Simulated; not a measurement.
# Cu4S8Ta4, PBE: a self-consistent calculation at fixed positions

Program: an electronic-structure code (development build), plane waves with its own PAW datasets. The cell is a known structure type with other elements put in, then strained and with its atoms displaced. It was generated, and needn't be a real material.

## Input

Lengths are in Å, energies in eV and positions fractional. Keys for the starting density, mixing and convergence are left out.

```yaml
crystal:
  lattice:
    - [6.161407, -0.027205, 0.080487]
    - [-0.029878, 6.52177, 0.070919]
    - [-0.859899, 0.071089, 6.329395]
  atoms:
    - { symbol: Cu, position: [0.39141, 0.178184, 0.445366] }
    - { symbol: Cu, position: [0.601732, 0.641241, 0.061942] }
    - { symbol: Cu, position: [0.591501, 0.842145, 0.572658] }
    - { symbol: Cu, position: [0.420906, 0.327645, 0.946003] }
    - { symbol: S, position: [0.408614, 0.622628, 0.728179] }
    - { symbol: S, position: [0.615333, 0.11686, 0.778447] }
    - { symbol: S, position: [0.586293, 0.374186, 0.264786] }
    - { symbol: S, position: [0.41365, 0.884444, 0.20993] }
    - { symbol: S, position: [0.08743, 0.198681, 0.507208] }
    - { symbol: S, position: [0.930221, 0.713651, 0.001037] }
    - { symbol: S, position: [0.889434, 0.762963, 0.503566] }
    - { symbol: S, position: [0.08824, 0.230981, 0.017301] }
    - { symbol: Ta, position: [0.817239, 0.060219, 0.175212] }
    - { symbol: Ta, position: [0.224849, 0.539527, 0.309579] }
    - { symbol: Ta, position: [0.197064, 0.950949, 0.785972] }
    - { symbol: Ta, position: [0.777331, 0.442594, 0.691145] }
kpoints:
  mp_grid: { grid: [3, 3, 3], shift: [0.5, 0.5, 0.5] }
magnetization:
  spin_polarized: false
scf:
  occupations: { method: fermi_dirac }
  lower_state_search: "off"
hamiltonian:
  pseudopotentials: { kind: paw }
  xc: pbe
basis:
  ecutwfc: 420
```

## Result

- Free energy: -73447.4722 eV per cell, -4590.4670 eV per atom (its zero depends on the PAW datasets)
- Energy extrapolated to zero smearing: -73447.2847 eV per cell
- Valence electrons: 176
- k-points at the start of the run: 14
- Spin: not polarised

Electrons near each atom are the smooth valence density's integral over a sphere (radii in Å: Cu 1.40, S 1.32, Ta 1.40). The spheres may overlap, only waves up to 11 Å⁻¹ are summed, and the values aren't ionic charges.

| Atom | Electrons |
|---|---|
| Cu 1 | 19.37 |
| Cu 2 | 19.23 |
| Cu 3 | 19.40 |
| Cu 4 | 19.17 |
| S 5 | 5.67 |
| S 6 | 5.68 |
| S 7 | 5.80 |
| S 8 | 5.49 |
| S 9 | 5.80 |
| S 10 | 5.48 |
| S 11 | 5.64 |
| S 12 | 5.63 |
| Ta 13 | 11.08 |
| Ta 14 | 10.96 |
| Ta 15 | 11.09 |
| Ta 16 | 11.04 |

Long-wave Fourier components of the smooth valence density, as its integral over the cell times exp(-iG·r), in electrons:

| h k l | d, Å | Re | Im |
|---|---|---|---|
| 0 1 0 | 6.520 | -0.50 | -4.87 |
| 0 0 1 | 6.339 | 0.95 | 1.75 |
| 1 0 0 | 6.116 | -46.3 | 0.84 |
| 1 0 -1 | 4.696 | 2.50 | 6.24 |
| 0 1 1 | 4.595 | -22.7 | 3.07 |
| 0 1 -1 | 4.497 | -17.2 | -5.26 |
| 1 -1 0 | 4.475 | 29.3 | -4.57 |
| 1 1 0 | 4.447 | -16.2 | -1.35 |
| 1 0 1 | 4.156 | -2.86 | 2.86 |
| 1 -1 -1 | 3.849 | 7.06 | 0.78 |
| 1 1 -1 | 3.774 | 13.3 | 1.55 |
| 1 1 1 | 3.521 | 41.1 | -0.23 |
| 1 -1 1 | 3.489 | 35.4 | -6.81 |
| 0 2 0 | 3.260 | -14.4 | -3.14 |

This state isn't known to be the ground state.
